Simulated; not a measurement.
# Be2O4H4, PBEsol: a self-consistent calculation at fixed positions

Program: an electronic-structure code (development build), plane waves with its own PAW datasets. The cell is a known structure type with other elements put in, at an estimated volume. It was generated, and needn't be a real material.

## Input

Lengths are in Å, energies in eV and positions fractional. Keys for the starting density, mixing and convergence are left out.

```yaml
crystal:
  lattice:
    - [4.726985, 0.0, 0.0]
    - [0.0, 4.192358, 0.0]
    - [0.0, 0.0, 2.873024]
  atoms:
    - { symbol: Be, position: [0.0, 0.0, 0.0] }
    - { symbol: Be, position: [0.5, 0.5, 0.5] }
    - { symbol: O, position: [0.353, 0.243, 0.0] }
    - { symbol: O, position: [0.647, 0.757, 0.0] }
    - { symbol: O, position: [0.853, 0.257, 0.5] }
    - { symbol: O, position: [0.147, 0.743, 0.5] }
    - { symbol: H, position: [0.5219, 0.0415, 0.0] }
    - { symbol: H, position: [0.4781, 0.9585, 0.0] }
    - { symbol: H, position: [0.0219, 0.4585, 0.5] }
    - { symbol: H, position: [0.9781, 0.5415, 0.5] }
kpoints:
  mp_grid: { grid: [4, 4, 6], shift: [0.0, 0.0, 0.5] }
magnetization:
  spin_polarized: false
scf:
  occupations: { method: fermi_dirac }
  lower_state_search: "off"
hamiltonian:
  pseudopotentials: { kind: paw }
  xc: pbesol
basis:
  ecutwfc: 420
```

## Result

- Free energy: -2470.2252 eV per cell, -247.0225 eV per atom (its zero depends on the PAW datasets)
- Energy extrapolated to zero smearing: -2470.2252 eV per cell
- Valence electrons: 32
- k-points at the start of the run: 27
- Spin: not polarised

Electrons near each atom are the smooth valence density's integral over a sphere (radii in Å: Be 1.31, O 0.95, H 0.66). The spheres may overlap, only waves up to 11 Å⁻¹ are summed, and the values aren't ionic charges.

| Atom | Electrons |
|---|---|
| Be 1 | 2.40 |
| Be 2 | 2.40 |
| O 3 | 5.76 |
| O 4 | 5.76 |
| O 5 | 5.76 |
| O 6 | 5.76 |
| H 7 | 1.32 |
| H 8 | 1.32 |
| H 9 | 1.32 |
| H 10 | 1.32 |

Long-wave Fourier components of the smooth valence density, as its integral over the cell times exp(-iG·r), in electrons:

| h k l | d, Å | Re | Im |
|---|---|---|---|
| 1 1 0 | 3.136 | -1.70 | 0.00 |
| 1 -1 0 | 3.136 | -1.70 | 0.00 |
| 1 0 1 | 2.455 | -10.7 | 0.00 |
| 1 0 -1 | 2.455 | -10.7 | 0.00 |
| 0 1 1 | 2.370 | 2.89 | 0.00 |
| 0 1 -1 | 2.370 | 2.89 | 0.00 |
| 2 0 0 | 2.364 | -1.79 | 0.00 |
| 1 1 1 | 2.119 | -10.2 | 0.00 |
| 1 1 -1 | 2.119 | -10.2 | 0.00 |
| 1 -1 1 | 2.119 | 10.2 | 0.00 |
| 1 -1 -1 | 2.119 | 10.2 | 0.00 |
| 0 2 0 | 2.096 | -11.3 | 0.00 |
| 2 1 0 | 2.059 | 12.0 | 0.00 |
| 2 -1 0 | 2.059 | -12.0 | 0.00 |

This state isn't known to be the ground state.
